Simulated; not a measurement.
# N4Y4, PBE: a self-consistent calculation at fixed positions

Program: an electronic-structure code (development build), plane waves with its own PAW datasets. The cell is disordered. It was generated, and needn't be a real material.

## Input

Lengths are in Å, energies in eV and positions fractional. Keys for the starting density, mixing and convergence are left out.

```yaml
crystal:
  lattice:
    - [5.001383, 0.12836, -0.236738]
    - [0.433919, 4.371682, -0.168872]
    - [0.33828, 0.33304, 5.376011]
  atoms:
    - { symbol: "N", position: [0.259214, 0.096792, 0.405326] }
    - { symbol: "N", position: [0.51551, 0.447395, 0.556448] }
    - { symbol: "N", position: [0.554304, 0.809746, 0.354659] }
    - { symbol: "N", position: [0.889728, 0.774189, 0.615582] }
    - { symbol: "Y", position: [0.919362, 0.2659, 0.738451] }
    - { symbol: "Y", position: [0.502926, 0.377498, 0.136782] }
    - { symbol: "Y", position: [0.990376, 0.795133, 0.197451] }
    - { symbol: "Y", position: [0.458217, 0.897929, 0.767908] }
kpoints:
  mp_grid: { grid: [4, 4, 4], shift: [0.5, 0.5, 0.0] }
magnetization:
  spin_polarized: false
scf:
  occupations: { method: fermi_dirac, width: 0.0386 }
  lower_state_search: "off"
hamiltonian:
  pseudopotentials: { kind: paw }
  xc: pbe
basis:
  ecutwfc: 420
```

## Result

- Free energy: -16927.6280 eV per cell, -2115.9535 eV per atom (its zero depends on the PAW datasets)
- Energy extrapolated to zero smearing: -16927.6159 eV per cell
- Valence electrons: 64
- k-points at the start of the run: 32
- Spin: not polarised

Electrons near each atom are the smooth valence density's integral over a sphere (radii in Å: N 1.02, Y 1.40). The spheres may overlap, only waves up to 11 Å⁻¹ are summed, and the values aren't ionic charges.

| Atom | Electrons |
|---|---|
| N 1 | 4.70 |
| N 2 | 4.69 |
| N 3 | 4.70 |
| N 4 | 4.78 |
| Y 5 | 9.27 |
| Y 6 | 9.34 |
| Y 7 | 9.16 |
| Y 8 | 9.35 |

Long-wave Fourier components of the smooth valence density, as its integral over the cell times exp(-iG·r), in electrons:

| h k l | d, Å | Re | Im |
|---|---|---|---|
| 0 0 1 | 5.394 | -5.46 | 0.99 |
| 1 0 0 | 4.968 | -5.96 | 2.86 |
| 0 1 0 | 4.360 | 3.61 | 3.24 |
| 1 0 1 | 3.679 | -3.45 | 1.92 |
| 1 0 -1 | 3.630 | 4.50 | -1.91 |
| 1 1 0 | 3.502 | 1.53 | -1.72 |
| 0 1 1 | 3.437 | 1.93 | 0.20 |
| 0 1 -1 | 3.346 | -6.09 | -4.28 |
| 1 -1 0 | 3.091 | 5.04 | -5.67 |
| 1 1 1 | 2.981 | 14.4 | 2.35 |
| 1 1 -1 | 2.896 | -6.84 | 6.72 |
| 0 0 2 | 2.697 | -10.5 | -6.69 |
| 1 -1 -1 | 2.694 | 5.97 | 8.91 |
| 1 -1 1 | 2.669 | -12.6 | -9.58 |

This state isn't known to be the ground state.
